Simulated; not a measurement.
# Te6PtAuAg3IS, a composed functional: a self-consistent calculation at fixed positions

Program: an electronic-structure code (development build), plane waves with its own PAW datasets. The cell is a stack of two films. It was generated, and needn't be a real material.

## Input

Lengths are in Å, energies in eV and positions fractional. Keys for the starting density, mixing and convergence are left out.

```yaml
crystal:
  lattice:
    - [6.683297, 0.180599, -0.037368]
    - [-3.498052, -6.003725, 0.025793]
    - [-0.055285, -0.012145, 10.295439]
  atoms:
    - { symbol: Te, position: [0.67454, 0.993343, 0.243132] }
    - { symbol: Te, position: [0.89542, 0.625037, 0.229727] }
    - { symbol: Te, position: [0.31559, 0.399065, 0.241443] }
    - { symbol: Te, position: [0.576196, 0.360637, 0.54713] }
    - { symbol: Te, position: [0.355291, 0.707439, 0.535714] }
    - { symbol: Te, position: [0.945939, 0.920453, 0.551253] }
    - { symbol: Pt, position: [0.591661, 0.637645, 0.40246] }
    - { symbol: Au, position: [0.976858, 0.3419, 0.082208] }
    - { symbol: Ag, position: [0.18231, 0.320516, 0.800706] }
    - { symbol: Ag, position: [0.568819, 0.828373, 0.810587] }
    - { symbol: Ag, position: [0.607556, 0.254072, 0.742919] }
    - { symbol: I, position: [0.146874, 0.837575, 0.776705] }
    - { symbol: S, position: [0.826804, 0.210911, 0.899678] }
kpoints:
  mp_grid: { grid: [3, 3, 2], shift: [0.5, 0.5, 0.0] }
magnetization:
  spin_polarized: false
scf:
  occupations: { method: gaussian, width: 0.1673 }
  lower_state_search: "off"
hamiltonian:
  pseudopotentials: { kind: paw }
  xc: { exchange: slater, correlation: pbe }
total_charge: -1
basis:
  ecutwfc: 420
```

## Result

- Free energy: -95880.1206 eV per cell, -7375.3939 eV per atom (its zero depends on the PAW datasets)
- Energy extrapolated to zero smearing: -95880.0478 eV per cell
- Valence electrons: 214
- k-points at the start of the run: 10
- Spin: not polarised

Electrons near each atom are the smooth valence density's integral over a sphere (radii in Å: Te 1.40, Pt 1.40, Au 1.40, Ag 1.40, I 1.40, S 1.32). The spheres may overlap, only waves up to 11 Å⁻¹ are summed, and the values aren't ionic charges.

| Atom | Electrons |
|---|---|
| Te 1 | 13.97 |
| Te 2 | 13.99 |
| Te 3 | 14.20 |
| Te 4 | 14.51 |
| Te 5 | 14.18 |
| Te 6 | 13.99 |
| Pt 7 | 17.66 |
| Au 8 | 18.15 |
| Ag 9 | 17.96 |
| Ag 10 | 17.97 |
| Ag 11 | 18.51 |
| I 12 | 15.07 |
| S 13 | 5.83 |

Long-wave Fourier components of the smooth valence density, as its integral over the cell times exp(-iG·r), in electrons:

| h k l | d, Å | Re | Im |
|---|---|---|---|
| 0 0 1 | 10.295 | -19.6 | 20.2 |
| 1 -1 0 | 5.950 | 7.26 | 24.0 |
| 0 1 0 | 5.907 | -17.4 | -0.23 |
| 1 0 0 | 5.684 | -15.5 | 13.7 |
| 1 -1 -1 | 5.175 | -40.8 | 32.6 |
| 0 0 2 | 5.147 | -45.2 | 2.26 |
| 0 1 1 | 5.128 | 10.4 | -3.97 |
| 1 -1 1 | 5.128 | -15.2 | 9.04 |
| 0 1 -1 | 5.119 | -5.41 | -53.1 |
| 1 0 -1 | 4.993 | 13.3 | 6.65 |
| 1 0 1 | 4.958 | 50.0 | -16.1 |
| 1 -1 -2 | 3.913 | 21.4 | -13.5 |
| 0 1 2 | 3.885 | -24.7 | 11.8 |
| 0 1 -2 | 3.877 | 9.95 | 3.71 |

This state isn't known to be the ground state.
